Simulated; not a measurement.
# Ca2AlSb, HSE06 with spin-orbit coupling: a self-consistent calculation at fixed positions

Program: an electronic-structure code (development build), plane waves with its own PAW datasets. The cell is a known structure type with other elements put in, then strained and with its atoms displaced. It was generated, and needn't be a real material.

## Input

Lengths are in Å, energies in eV and positions fractional. Keys for the starting density, mixing and convergence are left out.

```yaml
crystal:
  lattice:
    - [3.998899, -0.068539, 0.010397]
    - [-2.058806, 3.45072, 0.023521]
    - [-2.001393, 1.229998, 6.904055]
  atoms:
    - { symbol: Ca, position: [0.207022, 0.760833, 0.697724] }
    - { symbol: Ca, position: [0.791053, 0.275253, 0.255395] }
    - { symbol: Al, position: [0.066974, 0.137742, 0.993467] }
    - { symbol: Sb, position: [0.522827, 0.52422, 0.461749] }
kpoints:
  mp_grid: { grid: [3, 3, 2], shift: [0, 0, 0] }
magnetization:
  noncollinear: true
  spin_orbit: true
scf:
  occupations: { method: fermi_dirac }
hamiltonian:
  pseudopotentials: { kind: paw_fr }
  xc: hse06
basis:
  ecutwfc: 420
```

## Result

The hybrid ran on the mesh above. Its free energy and density were then corrected to a 5×5×3 mesh, by adding the change that a PBE run showed between the two meshes.

- Free energy: -10658.0772 eV per cell, -2664.5193 eV per atom (its zero depends on the PAW datasets)
- Valence electrons: 38
- k-points at the start of the run: 10
- Spin: spinor wavefunctions, with every site's spin moment under 0.01 μB

Electrons near each atom are the smooth valence density's integral over a sphere (radii in Å: Ca 1.40, Al 1.40, Sb 1.40). The spheres may overlap, only waves up to 11 Å⁻¹ are summed, and the values aren't ionic charges.

| Atom | Electrons |
|---|---|
| Ca 1 | 8.70 |
| Ca 2 | 8.84 |
| Al 3 | 1.88 |
| Sb 4 | 13.59 |

Long-wave Fourier components of the smooth valence density, as its integral over the cell times exp(-iG·r), in electrons:

| h k l | d, Å | Re | Im |
|---|---|---|---|
| 0 0 1 | 6.899 | -14.0 | -3.61 |
| 1 -1 -1 | 3.456 | -9.56 | 2.64 |
| 0 0 2 | 3.449 | -1.41 | 1.36 |
| 1 0 0 | 3.361 | -5.90 | 1.16 |
| 0 1 0 | 3.360 | -9.86 | 0.97 |
| 1 -1 0 | 3.314 | -1.53 | -1.06 |
| 0 1 1 | 3.259 | -1.77 | -0.03 |
| 1 0 -1 | 3.217 | -2.44 | -2.13 |
| 1 -1 -2 | 2.906 | 18.7 | -5.70 |
| 1 0 1 | 2.858 | 18.4 | 2.14 |
| 0 1 -1 | 2.828 | 18.2 | -6.21 |
| 1 -1 1 | 2.669 | -3.75 | -0.85 |
| 0 1 2 | 2.656 | -3.47 | -1.99 |
| 1 0 -2 | 2.610 | -5.22 | 4.23 |

This state isn't known to be the ground state.
